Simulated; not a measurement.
# Sr2ZnN2Ru2Pr2Si2, a composed functional: a self-consistent calculation at fixed positions

Program: an electronic-structure code (development build), plane waves with its own PAW datasets. The cell is a stack of two films. It was generated, and needn't be a real material.

## Input

Lengths are in Å, energies in eV and positions fractional. Keys for the starting density, mixing and convergence are left out.

```yaml
crystal:
  lattice:
    - [4.005838, -0.063063, -0.094278]
    - [0.852969, 7.007815, 0.094838]
    - [-0.201264, 0.148043, 8.727757]
  atoms:
    - { symbol: Sr, position: [0.151534, 0.417635, 0.211762] }
    - { symbol: Sr, position: [0.378506, 0.84724, 0.338535] }
    - { symbol: Zn, position: [0.839904, 0.064415, 0.124677] }
    - { symbol: "N", position: [0.967553, 0.787995, 0.163716] }
    - { symbol: "N", position: [0.696292, 0.307272, 0.024763] }
    - { symbol: Ru, position: [0.605812, 0.762076, 0.862637] }
    - { symbol: Ru, position: [0.040949, 0.765748, 0.611748] }
    - { symbol: Pr, position: [0.607585, 0.461646, 0.584799] }
    - { symbol: Pr, position: [0.117232, 0.164975, 0.8367] }
    - { symbol: Si, position: [0.553758, 0.958823, 0.602197] }
    - { symbol: Si, position: [0.083575, 0.617792, 0.849761] }
kpoints:
  mp_grid: { grid: [5, 3, 2], shift: [0.0, 0.0, 0.0] }
magnetization:
  spin_polarized: false
scf:
  occupations: { method: fermi_dirac }
  lower_state_search: "off"
hamiltonian:
  pseudopotentials: { kind: paw }
  xc: { exchange: b88, correlation: lda }
basis:
  ecutwfc: 420
```

## Result

- Free energy: -38592.6721 eV per cell, -3508.4247 eV per atom (its zero depends on the PAW datasets)
- Energy extrapolated to zero smearing: -38592.1670 eV per cell
- Valence electrons: 108
- k-points at the start of the run: 16
- Spin: not polarised

Electrons near each atom are the smooth valence density's integral over a sphere (radii in Å: Sr 1.40, Zn 1.40, N 1.02, Ru 1.40, Pr 1.40, Si 1.40). The spheres may overlap, only waves up to 11 Å⁻¹ are summed, and the values aren't ionic charges.

| Atom | Electrons |
|---|---|
| Sr 1 | 8.08 |
| Sr 2 | 8.37 |
| Zn 3 | 11.70 |
| N 4 | 4.66 |
| N 5 | 4.67 |
| Ru 6 | 15.33 |
| Ru 7 | 15.48 |
| Pr 8 | 10.55 |
| Pr 9 | 10.44 |
| Si 10 | 3.65 |
| Si 11 | 4.08 |

Long-wave Fourier components of the smooth valence density, as its integral over the cell times exp(-iG·r), in electrons:

| h k l | d, Å | Re | Im |
|---|---|---|---|
| 0 0 1 | 8.717 | 6.36 | 12.7 |
| 0 1 0 | 7.018 | 5.46 | 18.7 |
| 0 1 1 | 5.556 | -1.91 | -16.5 |
| 0 1 -1 | 5.381 | 19.6 | -8.54 |
| 0 0 2 | 4.359 | -6.29 | -12.3 |
| 1 0 0 | 3.980 | 8.71 | 7.34 |
| 0 1 2 | 3.758 | -6.79 | -0.41 |
| 1 0 -1 | 3.691 | 5.22 | 14.4 |
| 0 1 -2 | 3.650 | 0.71 | -5.73 |
| 1 1 0 | 3.632 | 6.52 | 0.03 |
| 1 0 1 | 3.554 | 0.35 | 5.95 |
| 0 2 0 | 3.509 | -16.7 | 7.86 |
| 1 1 -1 | 3.387 | -14.6 | 0.16 |
| 1 1 1 | 3.319 | 4.95 | -8.77 |

This state isn't known to be the ground state.
